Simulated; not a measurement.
# O6F2Be4B2, PBE: a self-consistent calculation at fixed positions

Program: an electronic-structure code (development build), plane waves with its own PAW datasets. The cell is a slab in vacuum. It was generated, and needn't be a real material.

## Input

Lengths are in Å, energies in eV and positions fractional. Keys for the starting density, mixing and convergence are left out.

```yaml
crystal:
  lattice:
    - [4.496152, 0.0, 0.0]
    - [2.285204, 8.666926, 0.0]
    - [0.0, 0.0, 12.701948]
  atoms:
    - { symbol: O, position: [0.989266, 0.246002, 0.038113] }
    - { symbol: O, position: [0.480104, 0.826441, 0.298922] }
    - { symbol: F, position: [0.254532, 0.039425, 0.153324] }
    - { symbol: F, position: [0.518026, 0.499168, 0.011217] }
    - { symbol: Be, position: [0.135358, 0.206384, 0.13613] }
    - { symbol: Be, position: [0.610641, 0.322063, 0.024751] }
    - { symbol: Be, position: [0.334386, 0.86704, 0.179486] }
    - { symbol: Be, position: [0.857721, 0.757903, 0.288074] }
    - { symbol: B, position: [0.589201, 0.301956, 0.231633] }
    - { symbol: B, position: [0.872172, 0.775986, 0.082836] }
    - { symbol: O, position: [0.02527, 0.80421, 0.185632] }
    - { symbol: O, position: [0.577297, 0.769797, 0.079619] }
    - { symbol: O, position: [0.469728, 0.282207, 0.139047] }
    - { symbol: O, position: [0.926495, 0.299837, 0.238061] }
kpoints:
  mp_grid: { grid: [4, 2, 1], shift: [0.0, 0.0, 0.0] }
magnetization:
  spin_polarized: false
scf:
  occupations: { method: fermi_dirac }
  lower_state_search: "off"
hamiltonian:
  pseudopotentials: { kind: paw }
  xc: pbe
basis:
  ecutwfc: 420
```

## Result

- Free energy: -5706.4963 eV per cell, -407.6069 eV per atom (its zero depends on the PAW datasets)
- Energy extrapolated to zero smearing: -5706.4492 eV per cell
- Valence electrons: 64
- k-points at the start of the run: 6
- Spin: not polarised

Electrons near each atom are the smooth valence density's integral over a sphere (radii in Å: O 0.95, F 0.96, Be 1.31, B 1.15). The spheres may overlap, only waves up to 11 Å⁻¹ are summed, and the values aren't ionic charges.

| Atom | Electrons |
|---|---|
| O 1 | 5.75 |
| O 2 | 5.64 |
| F 3 | 6.85 |
| F 4 | 6.70 |
| Be 5 | 5.63 |
| Be 6 | 3.63 |
| Be 7 | 4.45 |
| Be 8 | 2.58 |
| B 9 | 3.84 |
| B 10 | 3.69 |
| O 11 | 5.83 |
| O 12 | 5.78 |
| O 13 | 5.92 |
| O 14 | 5.65 |

Long-wave Fourier components of the smooth valence density, as the integral over the cell of the density times exp(-iG·r), in electrons:

| h k l | d, Å | Re | Im |
|---|---|---|---|
| 0 0 1 | 12.702 | 32.8 | -41.1 |
| 0 1 0 | 8.667 | 2.82 | -2.59 |
| 0 1 1 | 7.159 | -3.10 | -13.1 |
| 0 1 -1 | 7.159 | -3.16 | 2.26 |
| 0 0 2 | 6.351 | -4.72 | -26.6 |
| 0 1 2 | 5.123 | -14.8 | -7.36 |
| 0 1 -2 | 5.123 | -5.38 | 2.36 |
| 1 1 0 | 4.357 | 3.83 | -15.9 |
| 1 0 0 | 4.348 | -6.77 | -0.88 |
| 0 2 0 | 4.333 | -20.0 | 13.9 |
| 0 0 3 | 4.234 | -2.94 | -4.18 |
| 1 1 1 | 4.121 | -4.62 | -5.50 |
| 1 1 -1 | 4.121 | 14.0 | -6.89 |
| 1 0 1 | 4.113 | -6.53 | 1.55 |

This state isn't known to be the ground state.
